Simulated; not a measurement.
# NBr6Cs2, B3LYP: a self-consistent calculation at fixed positions

Program: an electronic-structure code (development build), plane waves with its own PAW datasets. The cell is a known structure type with other elements put in, at an estimated volume. It was generated, and needn't be a real material.

## Input

Lengths are in Å, energies in eV and positions fractional. Keys for the starting density, mixing and convergence are left out.

```yaml
crystal:
  lattice:
    - [0.0, 5.310477, 5.310477]
    - [5.310477, 0.0, 5.310477]
    - [5.310477, 5.310477, 0.0]
  atoms:
    - { symbol: "N", position: [0.0, 0.0, 0.0] }
    - { symbol: Br, position: [0.76322, 0.23678, 0.23678] }
    - { symbol: Br, position: [0.23678, 0.76322, 0.23678] }
    - { symbol: Br, position: [0.23678, 0.76322, 0.76322] }
    - { symbol: Br, position: [0.76322, 0.23678, 0.76322] }
    - { symbol: Br, position: [0.23678, 0.23678, 0.76322] }
    - { symbol: Br, position: [0.76322, 0.76322, 0.23678] }
    - { symbol: Cs, position: [0.25, 0.25, 0.25] }
    - { symbol: Cs, position: [0.75, 0.75, 0.75] }
kpoints:
  mp_grid: { grid: [2, 2, 2], shift: [0, 0, 0] }
magnetization:
  spin_polarized: false
scf:
  occupations: { method: cold, width: 0.0755 }
hamiltonian:
  pseudopotentials: { kind: paw }
  xc: b3lyp
basis:
  ecutwfc: 420
```

## Result

The hybrid ran on the mesh above. Its free energy and density were then corrected to a 3×3×3 mesh, by adding the change that a BLYP run showed between the two meshes.

- Free energy: -28523.9898 eV per cell, -3169.3322 eV per atom (its zero depends on the PAW datasets)
- Valence electrons: 65
- k-points at the start of the run: 3
- Spin: not polarised

Electrons near each atom are the smooth valence density's integral over a sphere (radii in Å: N 1.02, Br 1.40, Cs 1.40). The spheres may overlap, only waves up to 11 Å⁻¹ are summed, and the values aren't ionic charges.

| Atom | Electrons |
|---|---|
| N 1 | 4.09 |
| Br 2 | 5.91 |
| Br 3 | 5.91 |
| Br 4 | 5.91 |
| Br 5 | 5.91 |
| Br 6 | 5.91 |
| Br 7 | 5.91 |
| Cs 8 | 6.69 |
| Cs 9 | 6.69 |

Long-wave Fourier components of the smooth valence density, as its integral over the cell times exp(-iG·r), in electrons:

| h k l | d, Å | Re | Im |
|---|---|---|---|
| 0 0 1 | 6.132 | 7.25 | 0.00 |
| 0 1 0 | 6.132 | 7.25 | 0.00 |
| 1 0 0 | 6.132 | 7.25 | 0.00 |
| 1 1 1 | 6.132 | 7.25 | 0.00 |
| 0 1 1 | 5.311 | 2.78 | 0.00 |
| 1 0 1 | 5.311 | 2.78 | 0.00 |
| 1 1 0 | 5.311 | 2.78 | 0.00 |
| 0 1 -1 | 3.755 | 4.44 | 0.00 |
| 1 0 -1 | 3.755 | 4.44 | 0.00 |
| 1 1 2 | 3.755 | 4.44 | 0.00 |
| 1 2 1 | 3.755 | 4.44 | 0.00 |
| 1 -1 0 | 3.755 | 4.44 | 0.00 |
| 2 1 1 | 3.755 | 4.44 | 0.00 |
| 0 1 2 | 3.202 | 2.75 | 0.00 |

This state isn't known to be the ground state.
